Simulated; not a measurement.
# ZrH2Br2, a composed functional: a self-consistent calculation at fixed positions

Program: an electronic-structure code (development build), plane waves with its own PAW datasets. The cell is a crystal's, with a point defect. It was generated, and needn't be a real material.

## Input

Lengths are in Å, energies in eV and positions fractional. Keys for the starting density, mixing and convergence are left out.

```yaml
crystal:
  lattice:
    - [3.561877, -0.009097, 0.002347]
    - [-0.009097, 3.588679, -0.004939]
    - [0.004794, -0.010088, 7.127051]
  atoms:
    - { symbol: Zr, position: [0.992967, 0.437055, 0.16101] }
    - { symbol: H, position: [0.92334, 0.983251, 0.005906] }
    - { symbol: H, position: [0.584892, 0.558271, 0.019953] }
    - { symbol: Br, position: [0.102686, 0.508919, 0.669164] }
    - { symbol: Br, position: [0.512634, 0.056372, 0.330608] }
kpoints:
  mp_grid: { grid: [3, 3, 2], shift: [0, 0, 0] }
magnetization:
  spin_polarized: false
scf:
  occupations: { method: fermi_dirac }
hamiltonian:
  pseudopotentials: { kind: paw }
  xc: { exchange: pbe, correlation: pbe, exx: { coeff: 0.195 } }
basis:
  ecutwfc: 420
```

## Result

The hybrid ran on the mesh above. Its free energy and density were then corrected to a 5×5×3 mesh, by adding the change that a PBE run showed between the two meshes.

- Free energy: -9787.5167 eV per cell, -1957.5033 eV per atom (its zero depends on the PAW datasets)
- Valence electrons: 28
- k-points at the start of the run: 10
- Spin: not polarised

Electrons near each atom are the smooth valence density's integral over a sphere (radii in Å: Zr 1.40, H 0.66, Br 1.40). The spheres may overlap, only waves up to 11 Å⁻¹ are summed, and the values aren't ionic charges.

| Atom | Electrons |
|---|---|
| Zr 1 | 9.96 |
| H 2 | 0.63 |
| H 3 | 0.67 |
| Br 4 | 5.98 |
| Br 5 | 6.25 |

Long-wave Fourier components of the smooth valence density, as its integral over the cell times exp(-iG·r), in electrons:

| h k l | d, Å | Re | Im |
|---|---|---|---|
| 0 0 1 | 7.127 | 1.46 | -8.47 |
| 0 1 0 | 3.589 | -6.60 | -3.46 |
| 0 0 2 | 3.563 | -5.49 | -6.87 |
| 1 0 0 | 3.562 | 6.17 | -0.80 |
| 0 1 -1 | 3.209 | 0.37 | -0.03 |
| 0 1 1 | 3.202 | -6.02 | -0.94 |
| 1 0 1 | 3.188 | 5.73 | 1.50 |
| 1 0 -1 | 3.184 | 1.30 | 1.98 |
| 1 -1 0 | 2.534 | -6.60 | 2.20 |
| 0 1 -2 | 2.532 | 2.80 | -5.70 |
| 0 1 2 | 2.525 | 1.03 | 8.60 |
| 1 1 0 | 2.522 | -6.37 | -0.16 |
| 1 0 2 | 2.521 | -2.50 | -5.99 |
| 1 0 -2 | 2.518 | -1.01 | 8.06 |

This state isn't known to be the ground state.
